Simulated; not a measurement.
# Cl12Pt2Mo2, a composed functional: a self-consistent calculation at fixed positions

Program: an electronic-structure code (development build), plane waves with its own PAW datasets. The cell is a known structure type with other elements put in, at an estimated volume. It was generated, and needn't be a real material.

## Input

Lengths are in Å, energies in eV and positions fractional. Keys for the starting density, mixing and convergence are left out.

```yaml
crystal:
  lattice:
    - [0.0, 6.010882, 0.0]
    - [5.746297, -3.005441, 0.0]
    - [3.282434, 3.005441, -11.391425]
  atoms:
    - { symbol: Cl, position: [0.8013, 0.7644, 0.8964] }
    - { symbol: Cl, position: [0.9333, 0.7356, 0.6036] }
    - { symbol: Cl, position: [0.1987, 0.2356, 0.1036] }
    - { symbol: Cl, position: [0.0667, 0.2644, 0.3964] }
    - { symbol: Cl, position: [0.3606, 0.2305, 0.8413] }
    - { symbol: Cl, position: [0.9714, 0.2695, 0.6587] }
    - { symbol: Cl, position: [0.6394, 0.7695, 0.1587] }
    - { symbol: Cl, position: [0.0286, 0.7305, 0.3413] }
    - { symbol: Pt, position: [0.3692, 0.75, 0.75] }
    - { symbol: Pt, position: [0.6308, 0.25, 0.25] }
    - { symbol: Mo, position: [0.0, 0.0, 0.0] }
    - { symbol: Mo, position: [0.0, 0.5, 0.5] }
    - { symbol: Cl, position: [0.8348, 0.2283, 0.9597] }
    - { symbol: Cl, position: [0.5662, 0.2717, 0.5403] }
    - { symbol: Cl, position: [0.1652, 0.7717, 0.0403] }
    - { symbol: Cl, position: [0.4338, 0.7283, 0.4597] }
kpoints:
  mp_grid: { grid: [4, 3, 2], shift: [0.0, 0.0, 0.0] }
magnetization:
  spin_polarized: false
scf:
  occupations: { method: fermi_dirac }
  lower_state_search: "off"
hamiltonian:
  pseudopotentials: { kind: paw }
  xc: { exchange: slater, correlation: vwn5 }
basis:
  ecutwfc: 420
```

## Result

- Free energy: -46709.2410 eV per cell, -2919.3276 eV per atom (its zero depends on the PAW datasets)
- Energy extrapolated to zero smearing: -46708.9914 eV per cell
- Valence electrons: 148
- k-points at the start of the run: 14
- Spin: not polarised

Electrons near each atom are the smooth valence density's integral over a sphere (radii in Å: Cl 1.28, Pt 1.40, Mo 1.40). The spheres may overlap, only waves up to 11 Å⁻¹ are summed, and the values aren't ionic charges.

| Atom | Electrons |
|---|---|
| Cl 1 | 6.24 |
| Cl 2 | 6.24 |
| Cl 3 | 6.24 |
| Cl 4 | 6.24 |
| Cl 5 | 6.23 |
| Cl 6 | 6.23 |
| Cl 7 | 6.23 |
| Cl 8 | 6.23 |
| Pt 9 | 16.38 |
| Pt 10 | 16.38 |
| Mo 11 | 13.36 |
| Mo 12 | 13.37 |
| Cl 13 | 6.24 |
| Cl 14 | 6.24 |
| Cl 15 | 6.24 |
| Cl 16 | 6.24 |

Long-wave Fourier components of the smooth valence density, as its integral over the cell times exp(-iG·r), in electrons:

| h k l | d, Å | Re | Im |
|---|---|---|---|
| 0 0 2 | 5.696 | 8.85 | 0.00 |
| 0 1 1 | 5.616 | 9.20 | 0.00 |
| 1 0 1 | 5.300 | 15.1 | 0.00 |
| 1 -1 0 | 5.300 | -15.1 | 0.00 |
| 1 0 0 | 5.000 | 14.2 | 0.00 |
| 1 -1 1 | 5.000 | 14.2 | 0.00 |
| 1 0 2 | 4.632 | 39.8 | 0.00 |
| 1 -1 -1 | 4.632 | 39.8 | 0.00 |
| 0 1 -1 | 4.503 | 44.5 | 0.00 |
| 1 0 -1 | 4.089 | -13.4 | 0.00 |
| 1 -1 2 | 4.089 | 13.4 | 0.00 |
| 1 0 3 | 3.700 | -11.5 | 0.00 |
| 1 -1 -2 | 3.700 | 11.5 | 0.00 |
| 0 1 3 | 3.634 | 40.4 | 0.00 |

This state isn't known to be the ground state.
